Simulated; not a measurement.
# Li2S2Rb2, a composed functional: a self-consistent calculation at fixed positions

Program: an electronic-structure code (development build), plane waves with its own PAW datasets. The cell matches entry 7223669 of the Crystallography Open Database, at 0.994 times its volume per atom.

## Input

Lengths are in Å, energies in eV and positions fractional. Keys for the starting density, mixing and convergence are left out.

```yaml
crystal:
  lattice:
    - [4.415676, 0.0, 0.0]
    - [0.0, 4.415676, 0.0]
    - [0.0, 0.0, 7.241349]
  atoms:
    - { symbol: Li, position: [0.0, 0.0, 0.0] }
    - { symbol: Li, position: [0.5, 0.5, 0.0] }
    - { symbol: S, position: [0.0, 0.5, 0.1798] }
    - { symbol: S, position: [0.5, 0.0, 0.8202] }
    - { symbol: Rb, position: [0.0, 0.5, 0.6576] }
    - { symbol: Rb, position: [0.5, 0.0, 0.3424] }
kpoints:
  mp_grid: { grid: [2, 2, 2], shift: [0, 0, 0] }
magnetization:
  spin_polarized: false
scf:
  occupations: { method: fermi_dirac }
hamiltonian:
  pseudopotentials: { kind: paw }
  xc:
    exchange: hjs_pbesol
    correlation: pbesol
    exx: { coeff: 0.26, omega: 0.175 }
basis:
  ecutwfc: 420
```

## Result

The hybrid ran on the mesh above. Its free energy and density were then corrected to a 4×4×3 mesh, by adding the change that a PBEsol run showed between the two meshes.

- Free energy: -8665.0072 eV per cell, -1444.1679 eV per atom (its zero depends on the PAW datasets)
- Valence electrons: 36
- k-points at the start of the run: 6
- Spin: not polarised

Electrons near each atom are the smooth valence density's integral over a sphere (radii in Å: Li 1.40, S 1.32, Rb 1.40). The spheres may overlap, only waves up to 11 Å⁻¹ are summed, and the values aren't ionic charges.

| Atom | Electrons |
|---|---|
| Li 1 | 2.74 |
| Li 2 | 2.74 |
| S 3 | 5.32 |
| S 4 | 5.32 |
| Rb 5 | 7.48 |
| Rb 6 | 7.48 |

Long-wave Fourier components of the smooth valence density, as its integral over the cell times exp(-iG·r), in electrons:

| h k l | d, Å | Re | Im |
|---|---|---|---|
| 0 0 1 | 7.241 | 1.64 | 0.00 |
| 0 1 1 | 3.770 | 0.00 | -2.05 |
| 0 1 -1 | 3.770 | 0.00 | 2.05 |
| 1 0 1 | 3.770 | 0.00 | 2.05 |
| 1 0 -1 | 3.770 | 0.00 | -2.05 |
| 0 0 2 | 3.621 | -4.69 | 0.00 |
| 1 1 0 | 3.122 | -10.8 | 0.00 |
| 1 -1 0 | 3.122 | -10.8 | 0.00 |
| 1 1 1 | 2.867 | 5.91 | 0.00 |
| 1 1 -1 | 2.867 | 5.91 | 0.00 |
| 1 -1 1 | 2.867 | 5.91 | 0.00 |
| 1 -1 -1 | 2.867 | 5.91 | 0.00 |
| 0 1 2 | 2.800 | 0.00 | 10.5 |
| 0 1 -2 | 2.800 | 0.00 | -10.5 |

This state isn't known to be the ground state.
